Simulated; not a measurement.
# Gd2Zr, a composed functional: a self-consistent calculation at fixed positions

Program: an electronic-structure code (development build), plane waves with its own PAW datasets. The cell is a known structure type with other elements put in, at an estimated volume. It was generated, and needn't be a real material.

## Input

Lengths are in Å, energies in eV and positions fractional. Keys for the starting density, mixing and convergence are left out.

```yaml
crystal:
  lattice:
    - [5.06331408, 0.0, 0.0]
    - [-2.53165704, 4.38496187, 0.0]
    - [0.0, 0.0, 3.30989159]
  atoms:
    - { symbol: Gd, position: [0.3333, 0.6667, 0.45] }
    - { symbol: Gd, position: [0.6667, 0.3333, 0.55] }
    - { symbol: Zr, position: [0.0, 0.0, 0.0] }
kpoints:
  mp_grid: { grid: [4, 4, 5], shift: [0.0, 0.0, 0.0] }
magnetization:
  spin_polarized: false
scf:
  occupations: { method: gaussian, width: 0.0166 }
  lower_state_search: "off"
hamiltonian:
  pseudopotentials: { kind: paw }
  xc: { exchange: rpbe, correlation: pbe }
basis:
  ecutwfc: 420
```

## Result

- Free energy: -22861.8779 eV per cell, -7620.6260 eV per atom (its zero depends on the PAW datasets)
- Energy extrapolated to zero smearing: -22861.8746 eV per cell
- Valence electrons: 48
- k-points at the start of the run: 27
- Spin: not polarised

Electrons near each atom are the smooth valence density's integral over a sphere (radii in Å: Gd 1.40, Zr 1.40). The spheres may overlap, only waves up to 11 Å⁻¹ are summed, and the values aren't ionic charges.

| Atom | Electrons |
|---|---|
| Gd 1 | 16.12 |
| Gd 2 | 16.12 |
| Zr 3 | 10.02 |

Long-wave Fourier components of the smooth valence density, as its integral over the cell times exp(-iG·r), in electrons:

| h k l | d, Å | Re | Im |
|---|---|---|---|
| 0 1 0 | 4.385 | -5.23 | 0.00 |
| 1 0 0 | 4.385 | -5.23 | 0.00 |
| 1 -1 0 | 4.385 | -5.24 | 0.00 |
| 0 0 1 | 3.310 | -15.2 | 0.00 |
| 0 1 1 | 2.642 | 18.8 | 0.00 |
| 0 1 -1 | 2.642 | 8.86 | 0.00 |
| 1 0 1 | 2.642 | 8.86 | 0.00 |
| 1 0 -1 | 2.642 | 18.8 | 0.00 |
| 1 -1 1 | 2.642 | 18.9 | 0.00 |
| 1 -1 -1 | 2.642 | 8.88 | 0.00 |
| 1 1 0 | 2.532 | 22.5 | 0.00 |
| 1 -2 0 | 2.532 | 22.5 | 0.00 |
| 2 -1 0 | 2.532 | 22.5 | 0.00 |
| 0 2 0 | 2.192 | -3.67 | 0.00 |

This state isn't known to be the ground state.
